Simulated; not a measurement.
# KLaO2, BLYP: a self-consistent calculation at fixed positions

Program: an electronic-structure code (development build), plane waves with its own PAW datasets. The cell is strained, with displaced atoms. It was generated, and needn't be a real material.

## Input

Lengths are in Å, energies in eV and positions fractional. Keys for the starting density, mixing and convergence are left out.

```yaml
crystal:
  lattice:
    - [3.549433, -0.022961, -0.015549]
    - [-1.794601, 3.16712, -0.056817]
    - [-1.807554, 0.937643, 5.972893]
  atoms:
    - { symbol: K, position: [0.03554, 0.042995, 0.974182] }
    - { symbol: La, position: [0.507915, 0.488034, 0.460447] }
    - { symbol: O, position: [0.218316, 0.763267, 0.734262] }
    - { symbol: O, position: [0.791201, 0.222454, 0.296102] }
kpoints:
  mp_grid: { grid: [6, 6, 3], shift: [0.0, 0.5, 0.0] }
magnetization:
  spin_polarized: false
scf:
  occupations: { method: fermi_dirac }
  lower_state_search: "off"
hamiltonian:
  pseudopotentials: { kind: paw }
  xc: blyp
basis:
  ecutwfc: 420
```

## Result

- Free energy: -8956.2384 eV per cell, -2239.0596 eV per atom (its zero depends on the PAW datasets)
- Energy extrapolated to zero smearing: -8956.2384 eV per cell
- Valence electrons: 32
- k-points at the start of the run: 54
- Spin: not polarised

Electrons near each atom are the smooth valence density's integral over a sphere (radii in Å: K 1.40, La 1.40, O 0.95). The spheres may overlap, only waves up to 11 Å⁻¹ are summed, and the values aren't ionic charges.

| Atom | Electrons |
|---|---|
| K 1 | 8.00 |
| La 2 | 8.42 |
| O 3 | 5.63 |
| O 4 | 5.76 |

Long-wave Fourier components of the smooth valence density, as the integral over the cell of the density times exp(-iG·r), in electrons:

| h k l | d, Å | Re | Im |
|---|---|---|---|
| 0 0 1 | 5.983 | -2.71 | -0.48 |
| 0 1 0 | 3.128 | 1.95 | -1.68 |
| 1 -1 -1 | 3.058 | -0.32 | 0.93 |
| 1 0 0 | 3.018 | 2.98 | -0.99 |
| 0 0 2 | 2.991 | 0.05 | 5.18 |
| 1 -1 0 | 2.950 | 0.42 | 0.37 |
| 0 1 1 | 2.937 | -0.37 | 1.16 |
| 1 0 -1 | 2.935 | -0.68 | -3.62 |
| 0 1 -1 | 2.632 | 15.1 | -1.32 |
| 1 -1 -2 | 2.542 | 14.6 | -1.97 |
| 1 0 1 | 2.504 | 14.3 | -0.60 |
| 1 0 -2 | 2.369 | 2.42 | -0.50 |
| 1 -1 1 | 2.365 | 5.20 | -0.18 |
| 0 1 2 | 2.322 | 3.69 | -1.38 |

This state isn't known to be the ground state.
